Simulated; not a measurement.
# Pb2F2Br2, a composed functional: a self-consistent calculation at fixed positions

Program: an electronic-structure code (development build), plane waves with its own PAW datasets. The cell is a known structure type with other elements put in, at an estimated volume. It was generated, and needn't be a real material.

## Input

Lengths are in Å, energies in eV and positions fractional. Keys for the starting density, mixing and convergence are left out.

```yaml
crystal:
  lattice:
    - [4.252107, 0.0, 0.0]
    - [0.0, 4.252107, 0.0]
    - [0.0, 0.0, 7.495768]
  atoms:
    - { symbol: Pb, position: [0.0, 0.5, 0.208] }
    - { symbol: Pb, position: [0.5, 0.0, 0.792] }
    - { symbol: F, position: [0.0, 0.5, 0.65] }
    - { symbol: F, position: [0.5, 0.0, 0.35] }
    - { symbol: Br, position: [0.0, 0.0, 0.0] }
    - { symbol: Br, position: [0.5, 0.5, 0.0] }
kpoints:
  mp_grid: { grid: [4, 4, 3], shift: [0.0, 0.0, 0.0] }
magnetization:
  spin_polarized: false
scf:
  occupations: { method: fermi_dirac }
  lower_state_search: "off"
hamiltonian:
  pseudopotentials: { kind: paw }
  xc: { exchange: { rpbe: 0.14, slater: 0.86 }, correlation: pbe }
basis:
  ecutwfc: 420
```

## Result

- Free energy: -30047.8836 eV per cell, -5007.9806 eV per atom (its zero depends on the PAW datasets)
- Energy extrapolated to zero smearing: -30047.8835 eV per cell
- Valence electrons: 56
- k-points at the start of the run: 12
- Spin: not polarised

Electrons near each atom are the smooth valence density's integral over a sphere (radii in Å: Pb 1.40, F 0.96, Br 1.40). The spheres may overlap, only waves up to 11 Å⁻¹ are summed, and the values aren't ionic charges.

| Atom | Electrons |
|---|---|
| Pb 1 | 12.00 |
| Pb 2 | 12.00 |
| F 3 | 6.54 |
| F 4 | 6.54 |
| Br 5 | 6.42 |
| Br 6 | 6.42 |

Long-wave Fourier components of the smooth valence density, as its integral over the cell times exp(-iG·r), in electrons:

| h k l | d, Å | Re | Im |
|---|---|---|---|
| 0 0 1 | 7.496 | 10.3 | 0.00 |
| 0 0 2 | 3.748 | -11.3 | 0.00 |
| 0 1 1 | 3.699 | 0.00 | 7.33 |
| 0 1 -1 | 3.699 | 0.00 | -7.33 |
| 1 0 1 | 3.699 | 0.00 | -7.33 |
| 1 0 -1 | 3.699 | 0.00 | 7.33 |
| 1 1 0 | 3.007 | -20.2 | 0.00 |
| 1 -1 0 | 3.007 | -20.2 | 0.00 |
| 0 1 2 | 2.812 | 0.00 | 17.1 |
| 0 1 -2 | 2.812 | 0.00 | -17.1 |
| 1 0 2 | 2.812 | 0.00 | -17.1 |
| 1 0 -2 | 2.812 | 0.00 | 17.1 |
| 1 1 1 | 2.791 | 7.49 | 0.00 |
| 1 1 -1 | 2.791 | 7.49 | 0.00 |

This state isn't known to be the ground state.
